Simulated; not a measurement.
# Eu2C2O8, r2SCAN: a self-consistent calculation at fixed positions

Program: an electronic-structure code (development build), plane waves with its own PAW datasets. The cell is a known structure type with other elements put in, at an estimated volume. It was generated, and needn't be a real material.

## Input

Lengths are in Å, energies in eV and positions fractional. Keys for the starting density, mixing and convergence are left out.

```yaml
crystal:
  lattice:
    - [-3.537949, 3.537949, 3.100543]
    - [3.537949, -3.537949, 3.100543]
    - [3.537949, 3.537949, -3.100543]
  atoms:
    - { symbol: Eu, position: [0.0, 0.0, 0.0] }
    - { symbol: Eu, position: [0.75, 0.25, 0.5] }
    - { symbol: C, position: [0.5, 0.5, 0.0] }
    - { symbol: C, position: [0.25, 0.75, 0.5] }
    - { symbol: O, position: [0.514, 0.332, 0.182] }
    - { symbol: O, position: [0.082, 0.4, 0.318] }
    - { symbol: O, position: [0.15, 0.332, 0.818] }
    - { symbol: O, position: [0.082, 0.764, 0.682] }
    - { symbol: O, position: [0.236, 0.918, 0.318] }
    - { symbol: O, position: [0.668, 0.486, 0.818] }
    - { symbol: O, position: [0.6, 0.918, 0.682] }
    - { symbol: O, position: [0.668, 0.85, 0.182] }
kpoints:
  mp_grid: { grid: [4, 4, 4], shift: [0.5, 0.5, 0.5] }
magnetization:
  spin_polarized: false
scf:
  occupations: { method: methfessel_paxton, width: 0.1018 }
hamiltonian:
  pseudopotentials: { kind: paw }
  xc: r2scan
basis:
  ecutwfc: 500
```

## Result

- Free energy: -22593.0928 eV per cell, -1882.7577 eV per atom (its zero depends on the PAW datasets)
- Energy extrapolated to zero smearing: -22593.0882 eV per cell
- Valence electrons: 90
- k-points at the start of the run: 32 (the crystal's symmetry wasn't imposed)
- Spin: not polarised

Electrons near each atom are the smooth valence density's integral over a sphere (radii in Å: Eu 1.40, C 1.06, O 0.95). The spheres may overlap, only waves up to 11 Å⁻¹ are summed, and the values aren't ionic charges.

| Atom | Electrons |
|---|---|
| Eu 1 | 14.62 |
| Eu 2 | 14.62 |
| C 3 | 3.55 |
| C 4 | 3.55 |
| O 5 | 5.58 |
| O 6 | 5.58 |
| O 7 | 5.58 |
| O 8 | 5.58 |
| O 9 | 5.58 |
| O 10 | 5.58 |
| O 11 | 5.58 |
| O 12 | 5.58 |

Long-wave Fourier components of the smooth valence density, as its integral over the cell times exp(-iG·r), in electrons:

| h k l | d, Å | Re | Im |
|---|---|---|---|
| 0 1 0 | 4.664 | 7.85 | -7.85 |
| 0 1 -1 | 4.664 | 7.85 | 7.85 |
| 1 0 0 | 4.664 | 7.85 | 7.85 |
| 1 0 -1 | 4.664 | 7.85 | -7.85 |
| 1 -1 1 | 3.538 | 32.6 | 0.00 |
| 1 -1 -1 | 3.538 | 32.6 | -0.01 |
| 0 1 1 | 2.819 | 0.35 | 0.36 |
| 0 1 -2 | 2.819 | 0.37 | -0.35 |
| 1 0 1 | 2.819 | 0.35 | -0.37 |
| 1 0 -2 | 2.819 | 0.36 | 0.35 |
| 1 -2 0 | 2.819 | 0.35 | -0.36 |
| 1 -2 1 | 2.819 | 0.35 | 0.37 |
| 2 -1 0 | 2.819 | 0.37 | -0.35 |
| 2 -1 -1 | 2.819 | 0.36 | 0.35 |

This state isn't known to be the ground state.
